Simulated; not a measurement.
# Cu2O4Rb2, PBEsol +U: a self-consistent calculation at fixed positions

Program: an electronic-structure code (development build), plane waves with its own PAW datasets. The cell is strained, with displaced atoms. It was generated, and needn't be a real material.

## Input

Lengths are in Å, energies in eV and positions fractional. Keys for the starting density, mixing and convergence are left out.

```yaml
crystal:
  lattice:
    - [4.665606, -0.006518, -0.063388]
    - [2.340998, -6.132178, -0.01318]
    - [0.072008, 0.016728, -5.299747]
  atoms:
    - { symbol: Cu, position: [0.000347, 0.97771, 0.760267] }
    - { symbol: Cu, position: [0.954054, 0.017203, 0.229518] }
    - { symbol: O, position: [0.091746, 0.771087, 0.011241] }
    - { symbol: O, position: [0.92116, 0.206861, 0.516036] }
    - { symbol: O, position: [0.903482, 0.232613, 0.004067] }
    - { symbol: O, position: [0.091448, 0.82015, 0.499807] }
    - { symbol: Rb, position: [0.284017, 0.366592, 0.732468] }
    - { symbol: Rb, position: [0.68714, 0.622815, 0.24652] }
kpoints:
  mp_grid: { grid: [4, 3, 4], shift: [0.5, 0.5, 0.0] }
magnetization:
  spin_polarized: true
scf:
  occupations: { method: cold, width: 0.0522 }
hamiltonian:
  pseudopotentials: { kind: paw }
  xc: pbesol
  hubbard:
    projectors: all-electron-ortho-atomic
    sites: [{ species: Cu, l: d, u_eff: 2.28 }]
    double_counting: amf
basis:
  ecutwfc: 420
```

## Result

- Free energy: -21851.8969 eV per cell, -2731.4871 eV per atom (its zero depends on the PAW datasets)
- Energy extrapolated to zero smearing: -21851.8969 eV per cell
- Valence electrons: 80
- k-points at the start of the run: 24
- Spin: collinear, with every site's spin moment under 0.01 μB

Electrons near each atom are the smooth valence density's integral over a sphere (radii in Å: Cu 1.40, O 0.95, Rb 1.40). The spheres may overlap, only waves up to 11 Å⁻¹ are summed, and the values aren't ionic charges.

| Atom | Electrons |
|---|---|
| Cu 1 | 19.85 |
| Cu 2 | 19.55 |
| O 3 | 5.59 |
| O 4 | 5.53 |
| O 5 | 5.59 |
| O 6 | 5.66 |
| Rb 7 | 7.51 |
| Rb 8 | 7.50 |

Long-wave Fourier components of the smooth valence density, as the integral over the cell of the density times exp(-iG·r), in electrons:

| h k l | d, Å | Re | Im |
|---|---|---|---|
| 0 1 0 | 6.129 | 30.1 | -0.16 |
| 0 0 1 | 5.298 | 2.77 | 0.07 |
| 1 1 0 | 4.364 | 41.8 | 3.46 |
| 1 0 0 | 4.355 | 46.4 | 4.06 |
| 0 1 -1 | 4.021 | -3.90 | 0.33 |
| 0 1 1 | 3.996 | 5.96 | 1.09 |
| 1 0 1 | 3.411 | 15.9 | 3.23 |
| 1 1 1 | 3.407 | -5.29 | 0.08 |
| 1 1 -1 | 3.330 | 9.22 | 1.65 |
| 1 0 -1 | 3.320 | -10.2 | 0.07 |
| 1 2 0 | 3.078 | 27.7 | 6.94 |
| 1 -1 0 | 3.069 | 29.7 | 3.76 |
| 0 2 0 | 3.064 | 12.0 | 2.26 |
| 1 -1 1 | 2.682 | 3.39 | 1.22 |

This state isn't known to be the ground state.
